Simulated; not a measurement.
# K4Cd4, r2SCAN: a self-consistent calculation at fixed positions

Program: an electronic-structure code (development build), plane waves with its own PAW datasets. The cell is a known structure type with other elements put in, then strained and with its atoms displaced. It was generated, and needn't be a real material.

## Input

Lengths are in Å, energies in eV and positions fractional. Keys for the starting density, mixing and convergence are left out.

```yaml
crystal:
  lattice:
    - [-6.24372, 0.002754, -0.001467]
    - [0.003078, -4.161995, 5.300753]
    - [-0.00059, 4.165136, 5.30322]
  atoms:
    - { symbol: K, position: [0.821697, 0.316738, 0.032668] }
    - { symbol: K, position: [0.220721, 0.020531, 0.333291] }
    - { symbol: K, position: [0.724246, 0.905581, 0.701822] }
    - { symbol: K, position: [0.215088, 0.674063, 0.96246] }
    - { symbol: Cd, position: [0.761235, 0.793329, 0.207139] }
    - { symbol: Cd, position: [0.283783, 0.200617, 0.765936] }
    - { symbol: Cd, position: [0.009296, 0.495142, 0.49107] }
    - { symbol: Cd, position: [0.465973, 0.493353, 0.514993] }
kpoints:
  mp_grid: { grid: [3, 3, 3], shift: [0.5, 0.5, 0.5] }
magnetization:
  spin_polarized: false
scf:
  occupations: { method: fermi_dirac }
  lower_state_search: "off"
hamiltonian:
  pseudopotentials: { kind: paw }
  xc: r2scan
basis:
  ecutwfc: 500
```

## Result

- Free energy: -39242.3565 eV per cell, -4905.2946 eV per atom (its zero depends on the PAW datasets)
- Energy extrapolated to zero smearing: -39242.2848 eV per cell
- Valence electrons: 116
- k-points at the start of the run: 14
- Spin: not polarised

Electrons near each atom are the smooth valence density's integral over a sphere (radii in Å: K 1.40, Cd 1.40). The spheres may overlap, only waves up to 11 Å⁻¹ are summed, and the values aren't ionic charges.

| Atom | Electrons |
|---|---|
| K 1 | 7.84 |
| K 2 | 7.85 |
| K 3 | 7.85 |
| K 4 | 7.85 |
| Cd 5 | 18.74 |
| Cd 6 | 18.81 |
| Cd 7 | 18.73 |
| Cd 8 | 18.77 |

Long-wave Fourier components of the smooth valence density, as its integral over the cell times exp(-iG·r), in electrons:

| h k l | d, Å | Re | Im |
|---|---|---|---|
| 0 0 1 | 6.551 | -20.8 | 2.15 |
| 0 1 0 | 6.547 | -18.6 | 1.98 |
| 1 0 0 | 6.244 | 2.91 | -5.08 |
| 0 1 1 | 5.302 | 50.6 | 2.59 |
| 1 -1 0 | 4.521 | 22.2 | 0.93 |
| 1 0 1 | 4.521 | 26.7 | -1.26 |
| 1 0 -1 | 4.519 | -19.7 | 17.5 |
| 1 1 0 | 4.516 | -27.5 | 6.03 |
| 0 1 -1 | 4.164 | 0.09 | 3.37 |
| 1 -1 -1 | 4.042 | -7.81 | -2.79 |
| 1 1 1 | 4.040 | -0.56 | -5.17 |
| 1 -1 1 | 3.465 | -6.97 | 0.57 |
| 1 1 -1 | 3.463 | 8.79 | 0.69 |
| 0 0 2 | 3.276 | 4.58 | -3.66 |

This state isn't known to be the ground state.
